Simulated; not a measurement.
# NaCd4As3, r2SCAN: a self-consistent calculation at fixed positions

Program: an electronic-structure code (development build), plane waves with its own PAW datasets. The cell is strained, with displaced atoms. It was generated, and needn't be a real material.

## Input

Lengths are in Å, energies in eV and positions fractional. Keys for the starting density, mixing and convergence are left out.

```yaml
crystal:
  lattice:
    - [2.240789, 3.881793, 0.001081]
    - [-2.238353, 3.880387, -0.000347]
    - [0.002787, -2.586327, 11.29251]
  atoms:
    - { symbol: Na, position: [0.493494, 0.507916, 0.505812] }
    - { symbol: Cd, position: [0.085767, 0.11884, 0.295022] }
    - { symbol: Cd, position: [0.902911, 0.903602, 0.713784] }
    - { symbol: Cd, position: [0.296467, 0.292667, 0.896765] }
    - { symbol: Cd, position: [0.708145, 0.70157, 0.103867] }
    - { symbol: As, position: [0.222772, 0.210208, 0.663977] }
    - { symbol: As, position: [0.777027, 0.783491, 0.33685] }
    - { symbol: As, position: [0.007251, 0.998612, 0.999226] }
kpoints:
  mp_grid: { grid: [5, 5, 2], shift: [0.0, 0.5, 0.0] }
magnetization:
  spin_polarized: false
scf:
  occupations: { method: fermi_dirac }
  lower_state_search: "off"
hamiltonian:
  pseudopotentials: { kind: paw }
  xc: r2scan
basis:
  ecutwfc: 500
```

## Result

- Free energy: -49157.5711 eV per cell, -6144.6964 eV per atom (its zero depends on the PAW datasets)
- Energy extrapolated to zero smearing: -49157.5700 eV per cell
- Valence electrons: 134
- k-points at the start of the run: 26
- Spin: not polarised

Electrons near each atom are the smooth valence density's integral over a sphere (radii in Å: Na 1.40, Cd 1.40, As 1.40). The spheres may overlap, only waves up to 11 Å⁻¹ are summed, and the values aren't ionic charges.

| Atom | Electrons |
|---|---|
| Na 1 | 8.22 |
| Cd 2 | 18.77 |
| Cd 3 | 18.76 |
| Cd 4 | 18.69 |
| Cd 5 | 18.68 |
| As 6 | 14.16 |
| As 7 | 14.17 |
| As 8 | 14.07 |

Long-wave Fourier components of the smooth valence density, as its integral over the cell times exp(-iG·r), in electrons:

| h k l | d, Å | Re | Im |
|---|---|---|---|
| 0 0 1 | 11.293 | 11.8 | 0.64 |
| 0 0 2 | 5.646 | -12.5 | 1.26 |
| 1 1 -1 | 3.856 | 22.9 | -0.86 |
| 1 0 0 | 3.856 | 25.8 | 0.21 |
| 0 1 0 | 3.853 | 25.1 | -1.28 |
| 1 1 0 | 3.783 | -18.8 | -1.36 |
| 1 0 -1 | 3.782 | -17.7 | 0.82 |
| 0 1 -1 | 3.781 | -15.4 | -1.59 |
| 0 0 3 | 3.764 | 37.1 | -0.91 |
| 1 0 1 | 3.529 | 24.0 | -0.80 |
| 1 1 -2 | 3.528 | 22.2 | -0.01 |
| 0 1 1 | 3.526 | 21.0 | 2.31 |
| 1 1 1 | 3.368 | -35.9 | 2.03 |
| 0 1 -2 | 3.367 | -37.0 | 0.03 |

This state isn't known to be the ground state.
